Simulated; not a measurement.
# O7Pb4Te, r2SCAN with spin-orbit coupling: a self-consistent calculation at fixed positions

Program: an electronic-structure code (development build), plane waves with its own PAW datasets. The cell is a known structure type with other elements put in, at an estimated volume. It was generated, and needn't be a real material.

## Input

Lengths are in Å, energies in eV and positions fractional. Keys for the starting density, mixing and convergence are left out.

```yaml
crystal:
  lattice:
    - [0.0, 4.531166, 4.531166]
    - [4.531166, 0.0, 4.531166]
    - [4.531166, 4.531166, 0.0]
  atoms:
    - { symbol: O, position: [0.75, 0.75, 0.75] }
    - { symbol: O, position: [0.7468, 0.2532, 0.2532] }
    - { symbol: O, position: [0.7468, 0.2532, 0.7468] }
    - { symbol: O, position: [0.2532, 0.7468, 0.7468] }
    - { symbol: O, position: [0.2532, 0.7468, 0.2532] }
    - { symbol: O, position: [0.7468, 0.7468, 0.2532] }
    - { symbol: O, position: [0.2532, 0.2532, 0.7468] }
    - { symbol: Pb, position: [0.627, 0.627, 0.627] }
    - { symbol: Pb, position: [0.119, 0.627, 0.627] }
    - { symbol: Pb, position: [0.627, 0.627, 0.119] }
    - { symbol: Pb, position: [0.627, 0.119, 0.627] }
    - { symbol: Te, position: [0.0, 0.0, 0.0] }
kpoints:
  mp_grid: { grid: [4, 4, 4], shift: [0.0, 0.0, 0.0] }
magnetization:
  noncollinear: true
  spin_orbit: true
scf:
  occupations: { method: gaussian, width: 0.0281 }
hamiltonian:
  pseudopotentials: { kind: paw_fr }
  xc: r2scan
basis:
  ecutwfc: 500
```

## Result

- Free energy: -58489.3161 eV per cell, -4874.1097 eV per atom (its zero depends on the PAW datasets)
- Energy extrapolated to zero smearing: -58489.3149 eV per cell
- Valence electrons: 114
- k-points at the start of the run: 8
- Spin: spinor wavefunctions, with every site's spin moment under 0.01 μB

Electrons near each atom are the smooth valence density's integral over a sphere (radii in Å: O 0.95, Pb 1.40, Te 1.40). The spheres may overlap, only waves up to 11 Å⁻¹ are summed, and the values aren't ionic charges.

| Atom | Electrons |
|---|---|
| O 1 | 6.16 |
| O 2 | 5.84 |
| O 3 | 5.84 |
| O 4 | 5.84 |
| O 5 | 5.84 |
| O 6 | 5.84 |
| O 7 | 5.84 |
| Pb 8 | 13.03 |
| Pb 9 | 13.03 |
| Pb 10 | 13.03 |
| Pb 11 | 13.03 |
| Te 12 | 13.93 |

Long-wave Fourier components of the smooth valence density, as its integral over the cell times exp(-iG·r), in electrons:

| h k l | d, Å | Re | Im |
|---|---|---|---|
| 0 0 1 | 5.232 | -2.66 | 21.4 |
| 0 1 0 | 5.232 | -2.66 | 21.4 |
| 1 0 0 | 5.232 | -2.66 | 21.4 |
| 1 1 1 | 5.232 | -2.66 | -21.4 |
| 0 1 1 | 4.531 | 16.5 | 0.00 |
| 1 0 1 | 4.531 | 16.5 | 0.00 |
| 1 1 0 | 4.531 | 16.5 | 0.00 |
| 0 1 -1 | 3.204 | 5.07 | 0.00 |
| 1 0 -1 | 3.204 | 5.07 | 0.00 |
| 1 1 2 | 3.204 | 5.07 | 0.00 |
| 1 -1 0 | 3.204 | 5.07 | 0.00 |
| 1 2 1 | 3.204 | 5.07 | 0.00 |
| 2 1 1 | 3.204 | 5.07 | 0.00 |
| 0 1 2 | 2.732 | 18.4 | 5.14 |

This state isn't known to be the ground state.
